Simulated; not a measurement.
# Pd4Sb8, PBE: a self-consistent calculation at fixed positions

Program: an electronic-structure code (development build), plane waves with its own PAW datasets. The cell is a known structure type with other elements put in, then strained and with its atoms displaced. It was generated, and needn't be a real material.

## Input

Lengths are in Å, energies in eV and positions fractional. Keys for the starting density, mixing and convergence are left out.

```yaml
crystal:
  lattice:
    - [6.439091, -0.00529, -0.023474]
    - [-0.00529, 6.332237, -0.006029]
    - [-0.023474, -0.006029, 6.478805]
  atoms:
    - { symbol: Pd, position: [0.983285, 0.962942, 0.986187] }
    - { symbol: Pd, position: [0.508499, 0.998712, 0.498624] }
    - { symbol: Pd, position: [0.490644, 0.492011, 0.993481] }
    - { symbol: Pd, position: [0.004131, 0.513774, 0.457316] }
    - { symbol: Sb, position: [0.387036, 0.390873, 0.418171] }
    - { symbol: Sb, position: [0.109639, 0.648107, 0.916148] }
    - { symbol: Sb, position: [0.873113, 0.111328, 0.632471] }
    - { symbol: Sb, position: [0.588467, 0.895715, 0.154136] }
    - { symbol: Sb, position: [0.608606, 0.579935, 0.605519] }
    - { symbol: Sb, position: [0.888093, 0.399638, 0.122874] }
    - { symbol: Sb, position: [0.11304, 0.913035, 0.398534] }
    - { symbol: Sb, position: [0.379341, 0.120366, 0.852285] }
kpoints:
  mp_grid: { grid: [3, 3, 3], shift: [0.0, 0.0, 0.0] }
magnetization:
  spin_polarized: false
scf:
  occupations: { method: fermi_dirac }
  lower_state_search: "off"
hamiltonian:
  pseudopotentials: { kind: paw }
  xc: pbe
basis:
  ecutwfc: 420
```

## Result

- Free energy: -79764.2000 eV per cell, -6647.0167 eV per atom (its zero depends on the PAW datasets)
- Energy extrapolated to zero smearing: -79764.1096 eV per cell
- Valence electrons: 192
- k-points at the start of the run: 14
- Spin: not polarised

Electrons near each atom are the smooth valence density's integral over a sphere (radii in Å: Pd 1.40, Sb 1.40). The spheres may overlap, only waves up to 11 Å⁻¹ are summed, and the values aren't ionic charges.

| Atom | Electrons |
|---|---|
| Pd 1 | 17.70 |
| Pd 2 | 17.72 |
| Pd 3 | 17.39 |
| Pd 4 | 17.52 |
| Sb 5 | 13.55 |
| Sb 6 | 13.52 |
| Sb 7 | 13.30 |
| Sb 8 | 13.24 |
| Sb 9 | 13.50 |
| Sb 10 | 13.33 |
| Sb 11 | 13.26 |
| Sb 12 | 13.20 |

Long-wave Fourier components of the smooth valence density, as its integral over the cell times exp(-iG·r), in electrons:

| h k l | d, Å | Re | Im |
|---|---|---|---|
| 0 0 1 | 6.479 | -4.52 | -1.72 |
| 1 0 0 | 6.439 | -1.58 | -0.18 |
| 0 1 0 | 6.332 | 0.67 | 2.64 |
| 1 0 -1 | 4.584 | 4.75 | 3.12 |
| 1 0 1 | 4.551 | 7.34 | -4.60 |
| 0 1 -1 | 4.533 | -6.33 | 0.36 |
| 0 1 1 | 4.524 | 3.28 | 11.3 |
| 1 -1 0 | 4.519 | -0.14 | -7.29 |
| 1 1 0 | 4.511 | 3.22 | 7.87 |
| 1 1 -1 | 3.713 | 22.9 | -6.19 |
| 1 -1 -1 | 3.713 | 9.78 | -12.7 |
| 1 -1 1 | 3.700 | 19.0 | 7.06 |
| 1 1 1 | 3.691 | 15.1 | 14.8 |
| 0 0 2 | 3.239 | 55.3 | 7.34 |

This state isn't known to be the ground state.
